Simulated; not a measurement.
# Se3LaBi2, r2SCAN: a self-consistent calculation at fixed positions

Program: an electronic-structure code (development build), plane waves with its own PAW datasets. The cell is a known structure type with other elements put in, at an estimated volume. It was generated, and needn't be a real material.

## Input

Lengths are in Å, energies in eV and positions fractional. Keys for the starting density, mixing and convergence are left out.

```yaml
crystal:
  lattice:
    - [5.103681, 0.0, 0.0]
    - [-2.551841, 4.419922, 0.0]
    - [0.0, 0.0, 8.189231]
  atoms:
    - { symbol: Se, position: [0.3333, 0.6667, 0.646] }
    - { symbol: Se, position: [0.6667, 0.3333, 0.354] }
    - { symbol: Se, position: [0.0, 0.0, 0.5] }
    - { symbol: La, position: [0.0, 0.0, 0.0] }
    - { symbol: Bi, position: [0.3333, 0.6667, 0.25575] }
    - { symbol: Bi, position: [0.6667, 0.3333, 0.74425] }
kpoints:
  mp_grid: { grid: [4, 4, 3], shift: [0.0, 0.0, 0.5] }
magnetization:
  spin_polarized: false
scf:
  occupations: { method: fermi_dirac }
  lower_state_search: "off"
hamiltonian:
  pseudopotentials: { kind: paw }
  xc: r2scan
basis:
  ecutwfc: 500
```

## Result

- Free energy: -47521.1169 eV per cell, -7920.1861 eV per atom (its zero depends on the PAW datasets)
- Energy extrapolated to zero smearing: -47521.0452 eV per cell
- Valence electrons: 89
- k-points at the start of the run: 17
- Spin: not polarised

Electrons near each atom are the smooth valence density's integral over a sphere (radii in Å: Se 1.40, La 1.40, Bi 1.40). The spheres may overlap, only waves up to 11 Å⁻¹ are summed, and the values aren't ionic charges.

| Atom | Electrons |
|---|---|
| Se 1 | 14.76 |
| Se 2 | 14.76 |
| Se 3 | 14.76 |
| La 4 | 8.06 |
| Bi 5 | 12.76 |
| Bi 6 | 12.76 |

Long-wave Fourier components of the smooth valence density, as its integral over the cell times exp(-iG·r), in electrons:

| h k l | d, Å | Re | Im |
|---|---|---|---|
| 0 0 1 | 8.189 | -25.2 | 0.00 |
| 0 1 0 | 4.420 | -4.47 | 0.00 |
| 1 0 0 | 4.420 | -4.47 | 0.00 |
| 1 -1 0 | 4.420 | -4.50 | 0.00 |
| 0 0 2 | 4.095 | -8.34 | 0.00 |
| 1 0 1 | 3.890 | 0.93 | 0.00 |
| 1 0 -1 | 3.890 | 0.90 | 0.00 |
| 0 1 1 | 3.890 | 0.90 | 0.00 |
| 0 1 -1 | 3.890 | 0.93 | 0.00 |
| 1 -1 1 | 3.890 | 0.91 | 0.00 |
| 1 -1 -1 | 3.890 | 0.94 | 0.00 |
| 1 0 2 | 3.004 | 8.36 | 0.00 |
| 1 0 -2 | 3.004 | 42.7 | 0.00 |
| 0 1 2 | 3.004 | 42.7 | 0.00 |

This state isn't known to be the ground state.
